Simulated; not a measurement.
# I6Rb2Pt, PBE: a self-consistent calculation at fixed positions

Program: an electronic-structure code (development build), plane waves with its own PAW datasets. The cell is a known structure type with other elements put in, then strained and with its atoms displaced. It was generated, and needn't be a real material.

## Input

Lengths are in Å, energies in eV and positions fractional. Keys for the starting density, mixing and convergence are left out.

```yaml
crystal:
  lattice:
    - [-0.000597, 5.514457, 5.529356]
    - [5.469826, 0.033463, 5.495295]
    - [5.513417, 5.523986, -0.010127]
  atoms:
    - { symbol: I, position: [0.227919, 0.239184, 0.769441] }
    - { symbol: I, position: [0.769066, 0.770397, 0.224592] }
    - { symbol: I, position: [0.761235, 0.243708, 0.233384] }
    - { symbol: I, position: [0.244933, 0.774703, 0.755123] }
    - { symbol: I, position: [0.257768, 0.747797, 0.237928] }
    - { symbol: I, position: [0.766096, 0.23191, 0.76466] }
    - { symbol: Rb, position: [0.245647, 0.261998, 0.252422] }
    - { symbol: Rb, position: [0.75645, 0.754682, 0.751889] }
    - { symbol: Pt, position: [0.994501, 0.007893, 0.004001] }
kpoints:
  mp_grid: { grid: [3, 3, 3], shift: [0.5, 0.5, 0.5] }
magnetization:
  spin_polarized: false
scf:
  occupations: { method: fermi_dirac }
  lower_state_search: "off"
hamiltonian:
  pseudopotentials: { kind: paw }
  xc: pbe
basis:
  ecutwfc: 420
```

## Result

- Free energy: -64141.5549 eV per cell, -7126.8394 eV per atom (its zero depends on the PAW datasets)
- Energy extrapolated to zero smearing: -64141.5472 eV per cell
- Valence electrons: 138
- k-points at the start of the run: 14
- Spin: not polarised

Electrons near each atom are the smooth valence density's integral over a sphere (radii in Å: I 1.40, Rb 1.40, Pt 1.40). The spheres may overlap, only waves up to 11 Å⁻¹ are summed, and the values aren't ionic charges.

| Atom | Electrons |
|---|---|
| I 1 | 15.15 |
| I 2 | 15.16 |
| I 3 | 15.15 |
| I 4 | 15.12 |
| I 5 | 15.10 |
| I 6 | 15.14 |
| Rb 7 | 7.44 |
| Rb 8 | 7.44 |
| Pt 9 | 17.21 |

Long-wave Fourier components of the smooth valence density, as the integral over the cell of the density times exp(-iG·r), in electrons:

| h k l | d, Å | Re | Im |
|---|---|---|---|
| 0 0 1 | 6.380 | 24.6 | -0.27 |
| 1 0 0 | 6.365 | 22.5 | 0.46 |
| 1 1 1 | 6.364 | 23.5 | -0.81 |
| 0 1 0 | 6.313 | 22.8 | -0.90 |
| 1 1 0 | 5.517 | 30.7 | -1.37 |
| 1 0 1 | 5.502 | 30.3 | 4.07 |
| 0 1 1 | 5.492 | 30.3 | 1.63 |
| 1 0 -1 | 3.908 | 0.24 | 0.82 |
| 2 1 1 | 3.905 | -0.11 | -0.28 |
| 1 1 2 | 3.902 | -0.16 | -0.61 |
| 0 1 -1 | 3.888 | 0.13 | -3.60 |
| 1 2 1 | 3.877 | 0.16 | 1.67 |
| 1 -1 0 | 3.872 | -0.27 | 5.01 |
| 2 1 0 | 3.334 | 3.89 | 0.31 |

This state isn't known to be the ground state.
